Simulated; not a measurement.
# TbAl2Ge2, r2SCAN with spin-orbit coupling: a self-consistent calculation at fixed positions

Program: an electronic-structure code (development build), plane waves with its own PAW datasets. The cell is strained, with displaced atoms. It was generated, and needn't be a real material.

## Input

Lengths are in Å, energies in eV and positions fractional. Keys for the starting density, mixing and convergence are left out.

```yaml
crystal:
  lattice:
    - [4.228693, 0.04091, 0.020463]
    - [-2.078918, 3.672898, -0.024178]
    - [0.032163, -0.025311, 6.553026]
  atoms:
    - { symbol: Tb, position: [0.013639, 0.049618, 0.99213], spin: 6, spin_axis: [0.99994, 0.00967, 0.00484] }
    - { symbol: Al, position: [0.382768, 0.719145, 0.636266] }
    - { symbol: Al, position: [0.65267, 0.303391, 0.397811] }
    - { symbol: Ge, position: [0.347941, 0.781925, 0.253521] }
    - { symbol: Ge, position: [0.701904, 0.407498, 0.767101] }
kpoints:
  mp_grid: { grid: [5, 5, 3], shift: [0.0, 0.5, 0.0] }
magnetization:
  noncollinear: true
  spin_orbit: true
scf:
  occupations: { method: fermi_dirac, width: 0.0773 }
hamiltonian:
  pseudopotentials: { kind: paw_fr }
  xc: r2scan
basis:
  ecutwfc: 500
```

## Result

- Free energy: -19619.3394 eV per cell, -3923.8679 eV per atom (its zero depends on the PAW datasets)
- Energy extrapolated to zero smearing: -19619.3153 eV per cell
- Valence electrons: 53
- k-points at the start of the run: 75
- Spin: spinor wavefunctions
- Total spin moment of the cell: about (5.9, 0.1, 0.0) μB

Electrons near each atom are the smooth valence density's integral over a sphere (radii in Å: Tb 1.40, Al 1.40, Ge 1.40). The spheres may overlap, only waves up to 11 Å⁻¹ are summed, and the values aren't ionic charges. The spin moments are the program's own, under a smooth weight round each atom that overlaps its neighbours', so an atom can show some of a neighbour's spin and they needn't add up to the total.

| Atom | Electrons | Spin moment (x, y, z), μB |
|---|---|---|
| Tb 1 | 16.77 | 5.69, 0.06, 0.03 |
| Al 2 | 2.15 | -0.01, 0.00, 0.00 |
| Al 3 | 2.30 | -0.01, 0.00, 0.00 |
| Ge 4 | 13.34 | -0.01, 0.00, 0.00 |
| Ge 5 | 13.35 | -0.01, 0.00, 0.00 |

Long-wave Fourier components of the smooth valence density, as the integral over the cell of the density times exp(-iG·r), in electrons:

| h k l | d, Å | Re | Im |
|---|---|---|---|
| 0 0 1 | 6.553 | 14.6 | 1.06 |
| 1 0 0 | 3.700 | 2.41 | 0.51 |
| 0 1 0 | 3.693 | 5.27 | 0.69 |
| 1 -1 0 | 3.639 | -1.06 | -3.06 |
| 0 0 2 | 3.276 | -7.95 | 3.86 |
| 1 0 1 | 3.228 | -4.77 | 3.40 |
| 0 1 -1 | 3.228 | -4.08 | 5.47 |
| 1 0 -1 | 3.216 | 29.7 | -3.27 |
| 0 1 1 | 3.206 | 25.5 | -14.3 |
| 1 -1 1 | 3.198 | 25.0 | 8.70 |
| 1 -1 -1 | 3.165 | -0.80 | -5.40 |
| 0 1 -2 | 2.460 | 13.4 | -6.29 |
| 1 0 2 | 2.459 | 15.5 | -1.60 |
| 1 -1 2 | 2.450 | 20.9 | 6.72 |

This state isn't known to be the ground state. An open f shell has many self-consistent states, and a run often ends in a higher one.
